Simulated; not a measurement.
# BaLiSnAu, a composed functional: a self-consistent calculation at fixed positions

Program: an electronic-structure code (development build), plane waves with its own PAW datasets. The cell is a known structure type with other elements put in, then strained and with its atoms displaced. It was generated, and needn't be a real material.

## Input

Lengths are in Å, energies in eV and positions fractional. Keys for the starting density, mixing and convergence are left out.

```yaml
crystal:
  lattice:
    - [0.017993, 3.417768, 3.470287]
    - [3.55581, -0.036842, 3.525122]
    - [3.501829, 3.418621, 0.01714]
  atoms:
    - { symbol: Ba, position: [0.49072, 0.530877, 0.481217] }
    - { symbol: Li, position: [0.772017, 0.761411, 0.675709] }
    - { symbol: Sn, position: [0.023838, 0.014703, 0.024063] }
    - { symbol: Au, position: [0.265866, 0.193943, 0.238258] }
kpoints:
  mp_grid: { grid: [3, 3, 3], shift: [0, 0, 0] }
magnetization:
  spin_polarized: false
scf:
  occupations: { method: gaussian, width: 0.207 }
hamiltonian:
  pseudopotentials: { kind: paw }
  xc:
    exchange: pbe
    correlation: pbe
    exx: [{ coeff: 0.366, omega: 0.598 }, { coeff: 0.033 }]
basis:
  ecutwfc: 420
```

## Result

The hybrid ran on the mesh above. Its free energy and density were then corrected to a 5×5×5 mesh, by adding the change that a PBE run showed between the two meshes.

- Free energy: -25344.6406 eV per cell, -6336.1601 eV per atom (its zero depends on the PAW datasets)
- Valence electrons: 46
- k-points at the start of the run: 14
- Spin: not polarised

Electrons near each atom are the smooth valence density's integral over a sphere (radii in Å: Ba 1.40, Li 1.40, Sn 1.40, Au 1.40). The spheres may overlap, only waves up to 11 Å⁻¹ are summed, and the values aren't ionic charges.

| Atom | Electrons |
|---|---|
| Ba 1 | 7.61 |
| Li 2 | 2.77 |
| Sn 3 | 12.42 |
| Au 4 | 18.07 |

Long-wave Fourier components of the smooth valence density, as its integral over the cell times exp(-iG·r), in electrons:

| h k l | d, Å | Re | Im |
|---|---|---|---|
| 0 1 0 | 4.076 | 10.1 | -11.4 |
| 1 1 1 | 4.018 | 0.04 | 7.81 |
| 0 0 1 | 3.993 | 4.83 | -14.6 |
| 1 0 0 | 3.992 | 3.59 | -14.0 |
| 0 1 1 | 3.519 | -0.46 | -8.87 |
| 1 1 0 | 3.488 | -1.41 | -5.71 |
| 1 0 1 | 3.436 | -2.00 | -2.31 |
| 1 2 1 | 2.503 | 17.4 | 2.85 |
| 1 -1 0 | 2.471 | 19.0 | -4.17 |
| 0 1 -1 | 2.461 | 19.1 | 1.54 |
| 1 0 -1 | 2.453 | 19.4 | -2.67 |
| 1 1 2 | 2.446 | 17.7 | 1.59 |
| 2 1 1 | 2.435 | 18.5 | -0.98 |
| 0 2 1 | 2.136 | -0.98 | 2.56 |

This state isn't known to be the ground state.
